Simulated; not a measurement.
# YO6In2Nb, PBE: a self-consistent calculation at fixed positions

Program: an electronic-structure code (development build), plane waves with its own PAW datasets. The cell is a known structure type with other elements put in, at an estimated volume. It was generated, and needn't be a real material.

## Input

Lengths are in Å, energies in eV and positions fractional. Keys for the starting density, mixing and convergence are left out.

```yaml
crystal:
  lattice:
    - [0.0, 3.951518, 3.951518]
    - [3.951518, 0.0, 3.951518]
    - [3.951518, 3.951518, 0.0]
  atoms:
    - { symbol: "Y", position: [0.0, 0.0, 0.0] }
    - { symbol: O, position: [0.7335, 0.2665, 0.2665] }
    - { symbol: O, position: [0.2665, 0.7335, 0.2665] }
    - { symbol: O, position: [0.2665, 0.7335, 0.7335] }
    - { symbol: O, position: [0.7335, 0.2665, 0.7335] }
    - { symbol: O, position: [0.2665, 0.2665, 0.7335] }
    - { symbol: O, position: [0.7335, 0.7335, 0.2665] }
    - { symbol: In, position: [0.25, 0.25, 0.25] }
    - { symbol: In, position: [0.75, 0.75, 0.75] }
    - { symbol: Nb, position: [0.5, 0.5, 0.5] }
kpoints:
  mp_grid: { grid: [4, 4, 4], shift: [0.0, 0.0, 0.0] }
magnetization:
  spin_polarized: false
scf:
  occupations: { method: fermi_dirac }
  lower_state_search: "off"
hamiltonian:
  pseudopotentials: { kind: paw }
  xc: pbe
basis:
  ecutwfc: 420
```

## Result

- Free energy: -23003.3310 eV per cell, -2300.3331 eV per atom (its zero depends on the PAW datasets)
- Energy extrapolated to zero smearing: -23003.2773 eV per cell
- Valence electrons: 86
- k-points at the start of the run: 8
- Spin: not polarised

Electrons near each atom are the smooth valence density's integral over a sphere (radii in Å: Y 1.40, O 0.95, In 1.40, Nb 1.40). The spheres may overlap, only waves up to 11 Å⁻¹ are summed, and the values aren't ionic charges.

| Atom | Electrons |
|---|---|
| Y 1 | 9.68 |
| O 2 | 5.81 |
| O 3 | 5.81 |
| O 4 | 5.81 |
| O 5 | 5.81 |
| O 6 | 5.81 |
| O 7 | 5.81 |
| In 8 | 11.13 |
| In 9 | 11.13 |
| Nb 10 | 13.62 |

Long-wave Fourier components of the smooth valence density, as its integral over the cell times exp(-iG·r), in electrons:

| h k l | d, Å | Re | Im |
|---|---|---|---|
| 0 0 1 | 4.563 | -5.01 | 0.00 |
| 0 1 0 | 4.563 | -5.01 | 0.00 |
| 1 0 0 | 4.563 | -5.01 | 0.00 |
| 1 1 1 | 4.563 | -5.01 | 0.00 |
| 0 1 1 | 3.951 | 7.81 | 0.00 |
| 1 0 1 | 3.951 | 7.81 | 0.00 |
| 1 1 0 | 3.951 | 7.81 | 0.00 |
| 0 1 -1 | 2.794 | 16.9 | 0.00 |
| 1 0 -1 | 2.794 | 16.9 | 0.00 |
| 1 1 2 | 2.794 | 16.9 | 0.00 |
| 1 2 1 | 2.794 | 16.9 | 0.00 |
| 1 -1 0 | 2.794 | 16.9 | 0.00 |
| 2 1 1 | 2.794 | 16.9 | 0.00 |
| 0 1 2 | 2.383 | -0.34 | 0.00 |

This state isn't known to be the ground state.
